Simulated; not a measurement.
# Cu4O6Ag4, r2SCAN: a self-consistent calculation at fixed positions

Program: an electronic-structure code (development build), plane waves with its own PAW datasets. The cell matches entry 1509785 of the Crystallography Open Database, at 0.979 times its volume per atom.

## Input

Lengths are in Å, energies in eV and positions fractional. Keys for the starting density, mixing and convergence are left out.

```yaml
crystal:
  lattice:
    - [0.0, 5.843475, 0.0]
    - [5.843475, 0.0, 0.0]
    - [2.921738, 2.921738, -5.305066]
  atoms:
    - { symbol: Cu, position: [0.5, 0.5, 0.0] }
    - { symbol: Cu, position: [0.5, 0.0, 0.5] }
    - { symbol: Cu, position: [0.0, 0.5, 0.0] }
    - { symbol: Cu, position: [0.5, 0.5, 0.5] }
    - { symbol: O, position: [0.394, 0.144, 0.712] }
    - { symbol: O, position: [0.144, 0.394, 0.212] }
    - { symbol: O, position: [0.606, 0.856, 0.288] }
    - { symbol: O, position: [0.856, 0.606, 0.788] }
    - { symbol: Ag, position: [0.0, 0.0, 0.0] }
    - { symbol: Ag, position: [0.0, 0.5, 0.5] }
    - { symbol: Ag, position: [0.5, 0.0, 0.0] }
    - { symbol: Ag, position: [0.0, 0.0, 0.5] }
    - { symbol: O, position: [0.625, 0.375, 0.25] }
    - { symbol: O, position: [0.375, 0.625, 0.75] }
kpoints:
  mp_grid: { grid: [4, 4, 4], shift: [0.0, 0.0, 0.0] }
magnetization:
  spin_polarized: false
scf:
  occupations: { method: methfessel_paxton, width: 0.0235 }
  lower_state_search: "off"
hamiltonian:
  pseudopotentials: { kind: paw }
  xc: r2scan
basis:
  ecutwfc: 500
```

## Result

- Free energy: -60342.8617 eV per cell, -4310.2044 eV per atom (its zero depends on the PAW datasets)
- Energy extrapolated to zero smearing: -60342.8613 eV per cell
- Valence electrons: 188
- k-points at the start of the run: 13
- Spin: not polarised

Electrons near each atom are the smooth valence density's integral over a sphere (radii in Å: Cu 1.40, O 0.95, Ag 1.40). The spheres may overlap, only waves up to 11 Å⁻¹ are summed, and the values aren't ionic charges.

| Atom | Electrons |
|---|---|
| Cu 1 | 19.41 |
| Cu 2 | 19.41 |
| Cu 3 | 19.41 |
| Cu 4 | 19.41 |
| O 5 | 5.72 |
| O 6 | 5.72 |
| O 7 | 5.72 |
| O 8 | 5.72 |
| Ag 9 | 18.09 |
| Ag 10 | 18.09 |
| Ag 11 | 18.09 |
| Ag 12 | 18.09 |
| O 13 | 5.66 |
| O 14 | 5.66 |

Long-wave Fourier components of the smooth valence density, as its integral over the cell times exp(-iG·r), in electrons:

| h k l | d, Å | Re | Im |
|---|---|---|---|
| 0 1 1 | 5.119 | -11.1 | 0.00 |
| 1 0 1 | 5.119 | 11.1 | 0.00 |
| 0 1 0 | 5.119 | -11.1 | 0.00 |
| 1 0 0 | 5.119 | -11.1 | 0.00 |
| 1 1 2 | 3.260 | 8.73 | 0.00 |
| 1 1 0 | 3.260 | -8.73 | 0.00 |
| 1 -1 1 | 3.260 | 8.73 | 0.00 |
| 1 -1 -1 | 3.260 | -8.73 | 0.00 |
| 0 1 2 | 3.026 | -1.82 | 0.00 |
| 0 1 -1 | 3.026 | -1.82 | 0.00 |
| 1 0 2 | 3.026 | -1.82 | 0.00 |
| 1 0 -1 | 3.026 | 1.82 | 0.00 |
| 0 2 1 | 2.922 | 26.1 | 0.00 |
| 2 0 1 | 2.922 | -26.1 | 0.00 |

This state isn't known to be the ground state.
